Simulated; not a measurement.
# Sr2TeN2, revPBE: a self-consistent calculation at fixed positions

Program: an electronic-structure code (development build), plane waves with its own PAW datasets. The cell is a known structure type with other elements put in, then strained and with its atoms displaced. It was generated, and needn't be a real material.

## Input

Lengths are in Å, energies in eV and positions fractional. Keys for the starting density, mixing and convergence are left out.

```yaml
crystal:
  lattice:
    - [0.028922, 4.273985, -0.128286]
    - [4.07832, 0.028922, 0.000401]
    - [2.052983, 2.355355, -6.475321]
  atoms:
    - { symbol: Sr, position: [0.322689, 0.311079, 0.329137] }
    - { symbol: Sr, position: [0.63215, 0.668777, 0.718278] }
    - { symbol: Te, position: [0.97566, 0.017156, 0.011532] }
    - { symbol: "N", position: [0.265428, 0.762931, 0.508565] }
    - { symbol: "N", position: [0.745038, 0.244468, 0.502381] }
kpoints:
  mp_grid: { grid: [5, 5, 3], shift: [0.5, 0.0, 0.5] }
magnetization:
  spin_polarized: false
scf:
  occupations: { method: fermi_dirac }
  lower_state_search: "off"
hamiltonian:
  pseudopotentials: { kind: paw }
  xc: revpbe
basis:
  ecutwfc: 420
```

## Result

- Free energy: -14853.0130 eV per cell, -2970.6026 eV per atom (its zero depends on the PAW datasets)
- Energy extrapolated to zero smearing: -14852.9115 eV per cell
- Valence electrons: 46
- k-points at the start of the run: 38
- Spin: not polarised

Electrons near each atom are the smooth valence density's integral over a sphere (radii in Å: Sr 1.40, Te 1.40, N 1.02). The spheres may overlap, only waves up to 11 Å⁻¹ are summed, and the values aren't ionic charges.

| Atom | Electrons |
|---|---|
| Sr 1 | 8.33 |
| Sr 2 | 8.19 |
| Te 3 | 14.04 |
| N 4 | 4.53 |
| N 5 | 4.52 |

Long-wave Fourier components of the smooth valence density, as its integral over the cell times exp(-iG·r), in electrons:

| h k l | d, Å | Re | Im |
|---|---|---|---|
| 0 0 1 | 6.402 | -0.94 | 0.11 |
| 1 0 1 | 4.126 | 5.05 | 0.98 |
| 1 0 0 | 3.975 | 4.01 | 0.78 |
| 0 1 0 | 3.887 | 6.60 | -1.59 |
| 0 1 1 | 3.885 | 2.15 | -1.27 |
| 0 0 2 | 3.201 | 9.51 | 0.38 |
| 1 0 2 | 3.116 | 18.3 | -1.30 |
| 1 1 1 | 2.969 | 11.6 | 0.86 |
| 0 1 -1 | 2.950 | 17.9 | 1.56 |
| 0 1 2 | 2.947 | 17.7 | -4.32 |
| 1 0 -1 | 2.929 | 17.7 | 4.57 |
| 1 -1 0 | 2.928 | 11.0 | 3.11 |
| 1 1 2 | 2.738 | 13.2 | -1.50 |
| 1 -1 1 | 2.707 | 10.6 | 1.58 |

This state isn't known to be the ground state.
